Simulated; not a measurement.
# Cs2Gd2S4, PBE: a self-consistent calculation at fixed positions

Program: an electronic-structure code (development build), plane waves with its own PAW datasets. The cell matches entry 4004081 of the Crystallography Open Database, at 0.967 times its volume per atom.

## Input

Lengths are in Å, energies in eV and positions fractional. Keys for the starting density, mixing and convergence are left out.

```yaml
crystal:
  lattice:
    - [4.07091288, 2.35033313, 15.84686219]
    - [-2.03545644, 1.17516657, 7.92343109]
    - [0.0, -2.35034302, 7.92343109]
  atoms:
    - { symbol: Cs, position: [0.0, 0.0, 0.0] }
    - { symbol: Cs, position: [0.5, 0.0, 0.0] }
    - { symbol: Gd, position: [0.25, 0.5, 0.5] }
    - { symbol: Gd, position: [0.75, 0.5, 0.5] }
    - { symbol: S, position: [0.1168, 0.2336, 0.2336] }
    - { symbol: S, position: [0.6168, 0.2336, 0.2336] }
    - { symbol: S, position: [0.3832, 0.7664, 0.7664] }
    - { symbol: S, position: [0.8832, 0.7664, 0.7664] }
kpoints:
  mp_grid: { grid: [3, 5, 5], shift: [0.5, 0.0, 0.0] }
magnetization:
  spin_polarized: true
scf:
  occupations: { method: fermi_dirac }
hamiltonian:
  pseudopotentials: { kind: paw }
  xc: pbe
basis:
  ecutwfc: 420
```

## Result

- Free energy: -33628.6949 eV per cell, -4203.5869 eV per atom (its zero depends on the PAW datasets)
- Energy extrapolated to zero smearing: -33628.6948 eV per cell
- Valence electrons: 78
- k-points at the start of the run: 38 (the crystal's symmetry wasn't imposed)
- Spin: collinear
- Total spin moment of the cell: about 0.0 μB

Electrons near each atom are the smooth valence density's integral over a sphere (radii in Å: Cs 1.40, Gd 1.40, S 1.32). The spheres may overlap, only waves up to 11 Å⁻¹ are summed, and the values aren't ionic charges. The spin moments are the program's own, from other spheres that don't overlap.

| Atom | Electrons | Spin moment, μB |
|---|---|---|
| Cs 1 | 6.73 | 0.00 |
| Cs 2 | 6.73 | 0.00 |
| Gd 3 | 15.61 | -6.90 |
| Gd 4 | 15.61 | 6.90 |
| S 5 | 5.37 | 0.00 |
| S 6 | 5.37 | 0.00 |
| S 7 | 5.37 | 0.00 |
| S 8 | 5.37 | 0.00 |

Long-wave Fourier components of the smooth valence density, as its integral over the cell times exp(-iG·r), in electrons:

| h k l | d, Å | Re | Im |
|---|---|---|---|
| 2 1 1 | 7.923 | -24.2 | 0.00 |
| 4 2 2 | 3.962 | 21.7 | 0.00 |
| 0 1 0 | 3.487 | -14.0 | 0.00 |
| 2 0 0 | 3.487 | -14.0 | 0.00 |
| 0 0 1 | 3.487 | -14.0 | 0.00 |
| 2 0 1 | 3.380 | 17.5 | 0.00 |
| 0 1 1 | 3.380 | 17.5 | 0.00 |
| 2 1 0 | 3.380 | 17.5 | 0.00 |
| 4 1 1 | 3.032 | 37.2 | 0.00 |
| 2 2 1 | 3.032 | 37.2 | 0.00 |
| 2 1 2 | 3.032 | 37.2 | 0.00 |
| 4 1 2 | 2.832 | -9.73 | 0.00 |
| 2 2 2 | 2.832 | -9.73 | 0.00 |
| 4 2 1 | 2.832 | -9.73 | 0.00 |

This state isn't known to be the ground state.
